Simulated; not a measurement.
# Au2Y2O4N, PBE: a self-consistent calculation at fixed positions

Program: an electronic-structure code (development build), plane waves with its own PAW datasets. The cell is a crystal's, with a point defect. It was generated, and needn't be a real material.

## Input

Lengths are in Å, energies in eV and positions fractional. Keys for the starting density, mixing and convergence are left out.

```yaml
crystal:
  lattice:
    - [1.803118, 3.110629, -0.052041]
    - [-1.757722, 3.084419, -0.101701]
    - [0.171683, -0.306866, 12.599673]
  atoms:
    - { symbol: Au, position: [0.35816, 0.308689, 0.253553] }
    - { symbol: Au, position: [0.66303, 0.667069, 0.750793] }
    - { symbol: "Y", position: [0.013831, 0.006234, 0.997976] }
    - { symbol: "Y", position: [0.019247, 0.98475, 0.498276] }
    - { symbol: O, position: [0.346418, 0.343575, 0.08063] }
    - { symbol: O, position: [0.632369, 0.692565, 0.582806] }
    - { symbol: O, position: [0.355783, 0.313312, 0.414798] }
    - { symbol: O, position: [0.61937, 0.692365, 0.923479] }
    - { symbol: "N", position: [0.19746, 0.301201, 0.818633] }
kpoints:
  mp_grid: { grid: [6, 6, 2], shift: [0.5, 0.5, 0.0] }
magnetization:
  spin_polarized: false
scf:
  occupations: { method: fermi_dirac }
  lower_state_search: "off"
hamiltonian:
  pseudopotentials: { kind: paw }
  xc: pbe
basis:
  ecutwfc: 420
```

## Result

- Free energy: -36652.2580 eV per cell, -4072.4731 eV per atom (its zero depends on the PAW datasets)
- Energy extrapolated to zero smearing: -36652.2019 eV per cell
- Valence electrons: 89
- k-points at the start of the run: 36
- Spin: not polarised

Electrons near each atom are the smooth valence density's integral over a sphere (radii in Å: Au 1.40, Y 1.40, O 0.95, N 1.02). The spheres may overlap, only waves up to 11 Å⁻¹ are summed, and the values aren't ionic charges.

| Atom | Electrons |
|---|---|
| Au 1 | 17.77 |
| Au 2 | 18.03 |
| Y 3 | 9.06 |
| Y 4 | 8.98 |
| O 5 | 5.66 |
| O 6 | 5.69 |
| O 7 | 5.71 |
| O 8 | 5.69 |
| N 9 | 4.69 |

Long-wave Fourier components of the smooth valence density, as its integral over the cell times exp(-iG·r), in electrons:

| h k l | d, Å | Re | Im |
|---|---|---|---|
| 0 0 1 | 12.584 | 1.97 | 4.21 |
| 0 0 2 | 6.292 | -7.00 | 4.74 |
| 0 0 3 | 4.195 | -2.08 | -0.99 |
| 0 0 4 | 3.146 | 26.8 | -4.18 |
| 1 0 0 | 3.107 | -13.8 | -4.44 |
| 1 1 0 | 3.095 | -12.0 | -0.87 |
| 0 1 0 | 3.065 | -8.05 | -3.29 |
| 1 1 -1 | 3.040 | -29.1 | 1.91 |
| 1 0 -1 | 3.016 | 23.3 | -3.25 |
| 1 0 1 | 3.016 | -22.3 | 0.62 |
| 0 1 -1 | 3.012 | 25.0 | 0.54 |
| 1 1 1 | 2.971 | 27.3 | -3.32 |
| 0 1 1 | 2.945 | -26.5 | -3.28 |
| 1 1 -2 | 2.833 | 19.1 | 1.54 |

This state isn't known to be the ground state.
